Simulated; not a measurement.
# Sr2KCr, r2SCAN: a self-consistent calculation at fixed positions

Program: an electronic-structure code (development build), plane waves with its own PAW datasets. The cell is a known structure type with other elements put in, at an estimated volume. It was generated, and needn't be a real material.

## Input

Lengths are in Å, energies in eV and positions fractional. Keys for the starting density, mixing and convergence are left out.

```yaml
crystal:
  lattice:
    - [3.890786, 0.0, 0.0]
    - [-1.945393, 3.36952, 0.0]
    - [0.0, -2.246343, 7.585129]
  atoms:
    - { symbol: Sr, position: [0.276, 0.552, 0.828] }
    - { symbol: Sr, position: [0.724, 0.448, 0.172] }
    - { symbol: K, position: [0.5, 0.0, 0.5] }
    - { symbol: Cr, position: [0.0, 0.0, 0.0] }
kpoints:
  mp_grid: { grid: [5, 6, 3], shift: [0.5, 0.0, 0.0] }
magnetization:
  spin_polarized: false
scf:
  occupations: { method: fermi_dirac, width: 0.0396 }
  lower_state_search: "off"
hamiltonian:
  pseudopotentials: { kind: paw }
  xc: r2scan
basis:
  ecutwfc: 500
```

## Result

- Free energy: -12026.9388 eV per cell, -3006.7347 eV per atom (its zero depends on the PAW datasets)
- Energy extrapolated to zero smearing: -12026.9194 eV per cell
- Valence electrons: 43
- k-points at the start of the run: 46
- Spin: not polarised

Electrons near each atom are the smooth valence density's integral over a sphere (radii in Å: Sr 1.40, K 1.40, Cr 1.40). The spheres may overlap, only waves up to 11 Å⁻¹ are summed, and the values aren't ionic charges.

| Atom | Electrons |
|---|---|
| Sr 1 | 8.45 |
| Sr 2 | 8.45 |
| K 3 | 7.94 |
| Cr 4 | 13.63 |

Long-wave Fourier components of the smooth valence density, as its integral over the cell times exp(-iG·r), in electrons:

| h k l | d, Å | Re | Im |
|---|---|---|---|
| 0 0 1 | 7.585 | 13.4 | 0.00 |
| 0 0 2 | 3.793 | 10.1 | 0.00 |
| 0 1 -1 | 3.333 | 3.01 | 0.00 |
| 1 0 0 | 3.333 | 3.01 | 0.00 |
| 1 -1 0 | 3.333 | 3.01 | 0.00 |
| 0 1 0 | 3.231 | 5.74 | 0.00 |
| 1 0 -1 | 3.231 | 5.73 | 0.00 |
| 1 -1 1 | 3.231 | 5.74 | 0.00 |
| 0 1 -2 | 2.899 | 20.9 | 0.00 |
| 1 0 1 | 2.899 | 20.9 | 0.00 |
| 1 -1 -1 | 2.899 | 20.9 | 0.00 |
| 0 1 1 | 2.708 | -1.73 | 0.00 |
| 1 0 -2 | 2.708 | -1.73 | 0.00 |
| 1 -1 2 | 2.708 | -1.72 | 0.00 |

This state isn't known to be the ground state.
